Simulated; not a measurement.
# O2PbCs2, r2SCAN: a self-consistent calculation at fixed positions

Program: an electronic-structure code (development build), plane waves with its own PAW datasets. The cell is a known structure type with other elements put in, then strained and with its atoms displaced. It was generated, and needn't be a real material.

## Input

Lengths are in Å, energies in eV and positions fractional. Keys for the starting density, mixing and convergence are left out.

```yaml
crystal:
  lattice:
    - [0.009802, 4.523005, 0.004812]
    - [4.487613, 0.009802, -0.012464]
    - [2.269496, 2.258378, -7.534965]
  atoms:
    - { symbol: O, position: [0.139567, 0.185054, 0.720189] }
    - { symbol: O, position: [0.860088, 0.897975, 0.262457] }
    - { symbol: Pb, position: [0.959555, 0.983317, 0.012245] }
    - { symbol: Cs, position: [0.360034, 0.357425, 0.31418] }
    - { symbol: Cs, position: [0.682907, 0.670393, 0.688633] }
kpoints:
  mp_grid: { grid: [4, 4, 3], shift: [0.0, 0.5, 0.0] }
magnetization:
  spin_polarized: false
scf:
  occupations: { method: fermi_dirac, width: 0.1108 }
  lower_state_search: "off"
hamiltonian:
  pseudopotentials: { kind: paw }
  xc: r2scan
basis:
  ecutwfc: 500
```

## Result

- Free energy: -24428.7525 eV per cell, -4885.7505 eV per atom (its zero depends on the PAW datasets)
- Energy extrapolated to zero smearing: -24428.7102 eV per cell
- Valence electrons: 44
- k-points at the start of the run: 24
- Spin: not polarised

Electrons near each atom are the smooth valence density's integral over a sphere (radii in Å: O 0.95, Pb 1.40, Cs 1.40). The spheres may overlap, only waves up to 11 Å⁻¹ are summed, and the values aren't ionic charges.

| Atom | Electrons |
|---|---|
| O 1 | 5.50 |
| O 2 | 5.66 |
| Pb 3 | 12.27 |
| Cs 4 | 6.69 |
| Cs 5 | 6.69 |

Long-wave Fourier components of the smooth valence density, as the integral over the cell of the density times exp(-iG·r), in electrons:

| h k l | d, Å | Re | Im |
|---|---|---|---|
| 0 0 1 | 7.531 | 5.10 | -0.88 |
| 1 0 0 | 4.334 | 11.2 | 3.28 |
| 1 0 1 | 4.329 | 11.3 | 3.09 |
| 0 1 1 | 4.307 | 11.7 | -0.61 |
| 0 1 0 | 4.294 | 10.8 | -0.12 |
| 0 0 2 | 3.765 | -7.26 | -2.33 |
| 1 0 -1 | 3.364 | 6.74 | 2.28 |
| 1 0 2 | 3.357 | 7.31 | -0.99 |
| 0 1 2 | 3.355 | 7.62 | 0.21 |
| 0 1 -1 | 3.337 | 7.23 | 3.61 |
| 1 1 1 | 3.193 | 23.4 | -1.23 |
| 1 -1 0 | 3.179 | 23.7 | 3.32 |
| 1 1 2 | 2.942 | 4.59 | 2.11 |
| 1 1 0 | 2.937 | 2.67 | 3.66 |

This state isn't known to be the ground state.
